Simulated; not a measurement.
# Pd10B4, a composed functional: a self-consistent calculation at fixed positions

Program: an electronic-structure code (development build), plane waves with its own PAW datasets. The cell is strained, with displaced atoms. It was generated, and needn't be a real material.

## Input

Lengths are in Å, energies in eV and positions fractional. Keys for the starting density, mixing and convergence are left out.

```yaml
crystal:
  lattice:
    - [-0.001851, 5.005111, 0.006047]
    - [6.480932, -2.504944, -0.003168]
    - [0.678947, -0.006878, -5.499905]
  atoms:
    - { symbol: Pd, position: [0.566076, 0.999984, 0.72923] }
    - { symbol: Pd, position: [0.433222, 0.006841, 0.240333] }
    - { symbol: Pd, position: [0.76632, 0.438743, 0.68204] }
    - { symbol: Pd, position: [0.372641, 0.59321, 0.808582] }
    - { symbol: Pd, position: [0.202603, 0.554211, 0.323323] }
    - { symbol: Pd, position: [0.641094, 0.424989, 0.192444] }
    - { symbol: B, position: [0.425739, 0.216266, 0.916768] }
    - { symbol: B, position: [0.210603, 0.785347, 0.574461] }
    - { symbol: B, position: [0.581328, 0.768721, 0.090255] }
    - { symbol: B, position: [0.80199, 0.199505, 0.432775] }
    - { symbol: Pd, position: [0.179167, 0.187429, 0.563402] }
    - { symbol: Pd, position: [0.996417, 0.801296, 0.908645] }
    - { symbol: Pd, position: [0.796258, 0.809184, 0.427962] }
    - { symbol: Pd, position: [0.995108, 0.198397, 0.070908] }
kpoints:
  mp_grid: { grid: [4, 3, 4], shift: [0.0, 0.0, 0.0] }
magnetization:
  spin_polarized: false
scf:
  occupations: { method: cold, width: 0.0141 }
  lower_state_search: "off"
hamiltonian:
  pseudopotentials: { kind: paw }
  xc: { exchange: { pbe: 0.31, slater: 0.69 }, correlation: pbe }
basis:
  ecutwfc: 420
```

## Result

- Free energy: -69087.0324 eV per cell, -4934.7880 eV per atom (its zero depends on the PAW datasets)
- Energy extrapolated to zero smearing: -69087.0323 eV per cell
- Valence electrons: 192
- k-points at the start of the run: 26
- Spin: not polarised

Electrons near each atom are the smooth valence density's integral over a sphere (radii in Å: Pd 1.40, B 1.15). The spheres may overlap, only waves up to 11 Å⁻¹ are summed, and the values aren't ionic charges.

| Atom | Electrons |
|---|---|
| Pd 1 | 17.71 |
| Pd 2 | 17.60 |
| Pd 3 | 17.43 |
| Pd 4 | 17.52 |
| Pd 5 | 17.41 |
| Pd 6 | 17.42 |
| B 7 | 2.80 |
| B 8 | 2.92 |
| B 9 | 2.81 |
| B 10 | 2.98 |
| Pd 11 | 17.44 |
| Pd 12 | 17.36 |
| Pd 13 | 17.41 |
| Pd 14 | 17.31 |

Long-wave Fourier components of the smooth valence density, as its integral over the cell times exp(-iG·r), in electrons:

| h k l | d, Å | Re | Im |
|---|---|---|---|
| 0 1 0 | 6.431 | -1.37 | 0.46 |
| 0 0 1 | 5.500 | -4.80 | 1.06 |
| 1 -1 0 | 4.665 | -0.02 | 0.68 |
| 1 0 0 | 4.664 | -3.09 | 3.02 |
| 0 1 1 | 4.458 | -7.45 | 1.06 |
| 0 1 -1 | 3.948 | 6.08 | -1.12 |
| 1 -1 -1 | 3.643 | -4.18 | -2.58 |
| 1 0 1 | 3.633 | 0.18 | -1.28 |
| 1 0 -1 | 3.485 | 6.45 | 0.53 |
| 1 -1 1 | 3.478 | -5.03 | -1.04 |
| 1 -2 0 | 3.257 | -3.87 | 0.64 |
| 1 1 0 | 3.255 | -4.25 | -2.83 |
| 0 2 0 | 3.216 | 12.2 | -2.54 |
| 0 2 1 | 2.937 | -1.67 | -3.79 |

This state isn't known to be the ground state.
